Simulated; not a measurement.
# H4Mn2Y3As3, a composed functional: a self-consistent calculation at fixed positions

Program: an electronic-structure code (development build), plane waves with its own PAW datasets. The cell is a stack of two films. It was generated, and needn't be a real material.

## Input

Lengths are in Å, energies in eV and positions fractional. Keys for the starting density, mixing and convergence are left out.

```yaml
crystal:
  lattice:
    - [3.76363, 0.023505, 0.047034]
    - [1.861459, -3.247461, 0.05605]
    - [0.218071, -0.174168, 16.980793]
  atoms:
    - { symbol: H, position: [0.945538, 0.862969, 0.057312] }
    - { symbol: H, position: [0.254337, 0.231673, 0.163876] }
    - { symbol: H, position: [0.549225, 0.570778, 0.126575] }
    - { symbol: H, position: [0.940563, 0.952849, 0.242678] }
    - { symbol: Mn, position: [0.63255, 0.567255, 0.021195] }
    - { symbol: Mn, position: [0.916514, 0.851023, 0.138182] }
    - { symbol: "Y", position: [0.197223, 0.459315, 0.322129] }
    - { symbol: "Y", position: [0.499435, 0.748977, 0.552699] }
    - { symbol: "Y", position: [0.827271, 0.187854, 0.789444] }
    - { symbol: As, position: [0.850387, 0.147298, 0.444286] }
    - { symbol: As, position: [0.269246, 0.404689, 0.684654] }
    - { symbol: As, position: [0.495354, 0.789297, 0.915221] }
kpoints:
  mp_grid: { grid: [6, 6, 1], shift: [0.0, 0.0, 0.5] }
magnetization:
  spin_polarized: false
scf:
  occupations: { method: fermi_dirac }
  lower_state_search: "off"
hamiltonian:
  pseudopotentials: { kind: paw }
  xc: { exchange: pbe, correlation: pbe }
basis:
  ecutwfc: 420
```

## Result

- Free energy: -33974.8235 eV per cell, -2831.2353 eV per atom (its zero depends on the PAW datasets)
- Energy extrapolated to zero smearing: -33974.5953 eV per cell
- Valence electrons: 112
- k-points at the start of the run: 20
- Spin: not polarised

Electrons near each atom are the smooth valence density's integral over a sphere (radii in Å: H 0.66, Mn 1.40, Y 1.40, As 1.40). The spheres may overlap, only waves up to 11 Å⁻¹ are summed, and the values aren't ionic charges.

| Atom | Electrons |
|---|---|
| H 1 | 0.80 |
| H 2 | 0.55 |
| H 3 | 0.60 |
| H 4 | 0.66 |
| Mn 5 | 14.79 |
| Mn 6 | 14.50 |
| Y 7 | 8.80 |
| Y 8 | 8.89 |
| Y 9 | 8.98 |
| As 10 | 14.22 |
| As 11 | 14.22 |
| As 12 | 14.58 |

Long-wave Fourier components of the smooth valence density, as its integral over the cell times exp(-iG·r), in electrons:

| h k l | d, Å | Re | Im |
|---|---|---|---|
| 0 0 1 | 16.974 | 7.19 | 4.08 |
| 0 0 2 | 8.487 | 11.8 | -2.82 |
| 0 0 3 | 5.658 | 3.03 | -12.8 |
| 0 0 4 | 4.244 | -2.54 | 12.3 |
| 0 0 5 | 3.395 | -11.3 | 4.04 |
| 1 0 0 | 3.277 | -4.02 | 10.9 |
| 0 1 0 | 3.259 | -6.04 | 8.43 |
| 1 1 0 | 3.240 | 11.2 | -1.15 |
| 1 0 1 | 3.224 | -2.03 | -5.36 |
| 0 1 1 | 3.212 | 3.82 | 17.6 |
| 1 0 -1 | 3.210 | -18.4 | 27.1 |
| 1 1 1 | 3.202 | 7.39 | -15.3 |
| 0 1 -1 | 3.188 | -9.55 | 29.5 |
| 1 1 -1 | 3.164 | -13.3 | -9.70 |

This state isn't known to be the ground state.
